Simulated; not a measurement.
# Cs4Sn2As4, r2SCAN: a self-consistent calculation at fixed positions

Program: an electronic-structure code (development build), plane waves with its own PAW datasets. The cell is a known structure type with other elements put in, at an estimated volume, with no exact symmetry. It was generated, and needn't be a real material.

## Input

Lengths are in Å, energies in eV and positions fractional. Keys for the starting density, mixing and convergence are left out.

```yaml
crystal:
  lattice:
    - [0.0002044, 0.00032077, 7.18340979]
    - [7.57037268, -3.99265452, 3.59174183]
    - [7.57180651, 3.99575999, -3.59131076]
  atoms:
    - { symbol: Cs, position: [0.327256, 0.012716, 0.692475] }
    - { symbol: Cs, position: [0.654629, 0.024391, 0.328203] }
    - { symbol: Cs, position: [0.161196, 0.690729, 0.025707] }
    - { symbol: Cs, position: [0.80444, 0.31235, 0.963066] }
    - { symbol: Sn, position: [0.241035, 0.50681, 0.503505] }
    - { symbol: Sn, position: [0.724618, 0.490895, 0.474875] }
    - { symbol: As, position: [0.319802, 0.757842, 0.401462] }
    - { symbol: As, position: [0.607347, 0.260565, 0.553817] }
    - { symbol: As, position: [0.196996, 0.420216, 0.767988] }
    - { symbol: As, position: [0.891269, 0.551321, 0.219935] }
kpoints:
  mp_grid: { grid: [4, 3, 3], shift: [0.0, 0.0, 0.0] }
magnetization:
  spin_polarized: false
scf:
  occupations: { method: gaussian, width: 0.0616 }
  lower_state_search: "off"
hamiltonian:
  pseudopotentials: { kind: paw }
  xc: r2scan
basis:
  ecutwfc: 500
```

## Result

- Free energy: -54283.6874 eV per cell, -5428.3687 eV per atom (its zero depends on the PAW datasets)
- Energy extrapolated to zero smearing: -54283.6874 eV per cell
- Valence electrons: 124
- k-points at the start of the run: 19
- Spin: not polarised

Electrons near each atom are the smooth valence density's integral over a sphere (radii in Å: Cs 1.40, Sn 1.40, As 1.40). The spheres may overlap, only waves up to 11 Å⁻¹ are summed, and the values aren't ionic charges.

| Atom | Electrons |
|---|---|
| Cs 1 | 6.67 |
| Cs 2 | 6.67 |
| Cs 3 | 6.69 |
| Cs 4 | 6.69 |
| Sn 5 | 12.46 |
| Sn 6 | 12.17 |
| As 7 | 14.09 |
| As 8 | 14.19 |
| As 9 | 14.00 |
| As 10 | 13.94 |

Long-wave Fourier components of the smooth valence density, as its integral over the cell times exp(-iG·r), in electrons:

| h k l | d, Å | Re | Im |
|---|---|---|---|
| 0 1 1 | 7.571 | 36.3 | 4.99 |
| 0 0 1 | 7.067 | -36.9 | -4.10 |
| 0 1 0 | 7.064 | -41.8 | -4.02 |
| 1 1 0 | 6.490 | 3.31 | 9.65 |
| 1 0 -1 | 6.490 | 5.69 | 8.04 |
| 1 0 0 | 5.342 | -3.51 | -7.72 |
| 1 1 -1 | 5.341 | -2.30 | -2.21 |
| 1 1 1 | 4.365 | -24.6 | -5.88 |
| 1 0 -2 | 4.365 | -22.9 | 10.2 |
| 1 -1 -1 | 4.364 | 18.0 | -9.63 |
| 1 2 0 | 4.364 | 22.0 | -1.13 |
| 0 1 2 | 4.268 | -21.1 | -1.74 |
| 0 2 1 | 4.266 | -26.2 | -3.10 |
| 1 2 1 | 4.130 | 8.83 | -3.83 |

This state isn't known to be the ground state.
